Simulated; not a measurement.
# Ca4Au4Pb2N, a composed functional: a self-consistent calculation at fixed positions

Program: an electronic-structure code (development build), plane waves with its own PAW datasets. The cell is a crystal's, with a point defect. It was generated, and needn't be a real material.

## Input

Lengths are in Å, energies in eV and positions fractional. Keys for the starting density, mixing and convergence are left out.

```yaml
crystal:
  lattice:
    - [8.299308, 0.013138, 0.001054]
    - [0.013138, 8.287927, 0.009452]
    - [0.000502, 0.004498, 3.926688]
  atoms:
    - { symbol: Ca, position: [0.182779, 0.639066, 0.479711] }
    - { symbol: Ca, position: [0.319095, 0.195945, 0.432846] }
    - { symbol: Ca, position: [0.804031, 0.296363, 0.485181] }
    - { symbol: Ca, position: [0.666551, 0.818508, 0.478214] }
    - { symbol: Au, position: [0.609343, 0.111618, 0.967698] }
    - { symbol: Au, position: [0.884338, 0.625585, 0.001299] }
    - { symbol: Au, position: [0.382207, 0.896655, 0.980711] }
    - { symbol: Au, position: [0.143544, 0.387443, 0.000847] }
    - { symbol: Pb, position: [0.018624, 0.994869, 0.045884] }
    - { symbol: Pb, position: [0.501051, 0.503022, 0.013919] }
    - { symbol: "N", position: [0.997397, 0.876446, 0.423561] }
kpoints:
  mp_grid: { grid: [2, 2, 5], shift: [0.5, 0.5, 0.5] }
magnetization:
  spin_polarized: false
scf:
  occupations: { method: fermi_dirac }
  lower_state_search: "off"
hamiltonian:
  pseudopotentials: { kind: paw }
  xc:
    exchange: { pbe: { weight: 1.0, kappa: 0.656, mu: 0.2286 } }
    correlation: pbesol
basis:
  ecutwfc: 420
```

## Result

- Free energy: -84225.4462 eV per cell, -7656.8587 eV per atom (its zero depends on the PAW datasets)
- Energy extrapolated to zero smearing: -84225.4015 eV per cell
- Valence electrons: 149
- k-points at the start of the run: 10
- Spin: not polarised

Electrons near each atom are the smooth valence density's integral over a sphere (radii in Å: Ca 1.40, Au 1.40, Pb 1.40, N 1.02). The spheres may overlap, only waves up to 11 Å⁻¹ are summed, and the values aren't ionic charges.

| Atom | Electrons |
|---|---|
| Ca 1 | 8.49 |
| Ca 2 | 8.48 |
| Ca 3 | 8.38 |
| Ca 4 | 8.41 |
| Au 5 | 17.90 |
| Au 6 | 17.79 |
| Au 7 | 17.87 |
| Au 8 | 17.89 |
| Pb 9 | 12.53 |
| Pb 10 | 12.01 |
| N 11 | 4.92 |

Long-wave Fourier components of the smooth valence density, as its integral over the cell times exp(-iG·r), in electrons:

| h k l | d, Å | Re | Im |
|---|---|---|---|
| 1 0 0 | 8.299 | 0.53 | -4.27 |
| 0 1 0 | 8.288 | 3.47 | 2.36 |
| 1 1 0 | 5.874 | -18.7 | 8.87 |
| 1 -1 0 | 5.855 | -12.5 | -2.93 |
| 2 0 0 | 4.150 | 7.89 | -3.34 |
| 0 2 0 | 4.144 | 11.1 | 1.75 |
| 0 0 1 | 3.927 | 45.0 | -6.11 |
| 2 1 0 | 3.715 | -9.55 | 8.58 |
| 1 2 0 | 3.712 | 18.8 | -5.43 |
| 2 -1 0 | 3.706 | 26.2 | -7.53 |
| 1 -2 0 | 3.703 | -21.4 | -8.41 |
| 0 1 1 | 3.552 | 0.06 | -0.79 |
| 1 0 1 | 3.550 | -7.34 | -9.39 |
| 1 0 -1 | 3.549 | -1.97 | 2.24 |

This state isn't known to be the ground state.
